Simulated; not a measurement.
# KClO3, a composed functional: a self-consistent calculation at fixed positions

Program: an electronic-structure code (development build), plane waves with its own PAW datasets. The cell is a known structure type with other elements put in, then strained and with its atoms displaced. It was generated, and needn't be a real material.

## Input

Lengths are in Å, energies in eV and positions fractional. Keys for the starting density, mixing and convergence are left out.

```yaml
crystal:
  lattice:
    - [2.965706, 1.600479, 2.547544]
    - [-3.038361, 1.698397, 2.565352]
    - [0.048472, -3.466175, 2.663134]
  atoms:
    - { symbol: K, position: [0.98531, 0.011738, 0.007767] }
    - { symbol: Cl, position: [0.489471, 0.440308, 0.483325] }
    - { symbol: O, position: [0.51481, 0.12466, 0.556027] }
    - { symbol: O, position: [0.483682, 0.573551, 0.08948] }
    - { symbol: O, position: [0.130324, 0.566787, 0.571094] }
kpoints:
  mp_grid: { grid: [4, 4, 4], shift: [0.0, 0.0, 0.0] }
magnetization:
  spin_polarized: false
scf:
  occupations: { method: fermi_dirac }
  lower_state_search: "off"
hamiltonian:
  pseudopotentials: { kind: paw }
  xc: { exchange: r2scan, correlation: pbesol }
basis:
  ecutwfc: 500
```

## Result

- Free energy: -4336.0482 eV per cell, -867.2096 eV per atom (its zero depends on the PAW datasets)
- Energy extrapolated to zero smearing: -4336.0482 eV per cell
- Valence electrons: 34
- k-points at the start of the run: 36
- Spin: not polarised

Electrons near each atom are the smooth valence density's integral over a sphere (radii in Å: K 1.40, Cl 1.28, O 0.95). The spheres may overlap, only waves up to 11 Å⁻¹ are summed, and the values aren't ionic charges.

| Atom | Electrons |
|---|---|
| K 1 | 7.82 |
| Cl 2 | 8.13 |
| O 3 | 6.05 |
| O 4 | 5.56 |
| O 5 | 5.70 |

Long-wave Fourier components of the smooth valence density, as the integral over the cell of the density times exp(-iG·r), in electrons:

| h k l | d, Å | Re | Im |
|---|---|---|---|
| 0 0 1 | 4.355 | -3.18 | 0.48 |
| 0 1 0 | 4.320 | -3.73 | -1.22 |
| 1 0 0 | 4.213 | -4.84 | -3.55 |
| 1 0 1 | 3.147 | 7.14 | 5.21 |
| 0 1 1 | 3.132 | 6.87 | 5.34 |
| 1 1 0 | 3.031 | 7.84 | 7.41 |
| 0 1 -1 | 3.006 | 3.92 | 2.21 |
| 1 -1 0 | 3.001 | 4.12 | 1.13 |
| 1 0 -1 | 2.921 | 4.56 | 0.52 |
| 1 1 1 | 2.590 | 5.49 | -12.1 |
| 1 -1 1 | 2.499 | 12.0 | -0.58 |
| 1 -1 -1 | 2.444 | 9.24 | 8.61 |
| 1 1 -1 | 2.397 | 11.3 | -4.09 |
| 0 0 2 | 2.178 | 11.2 | -7.92 |

This state isn't known to be the ground state.
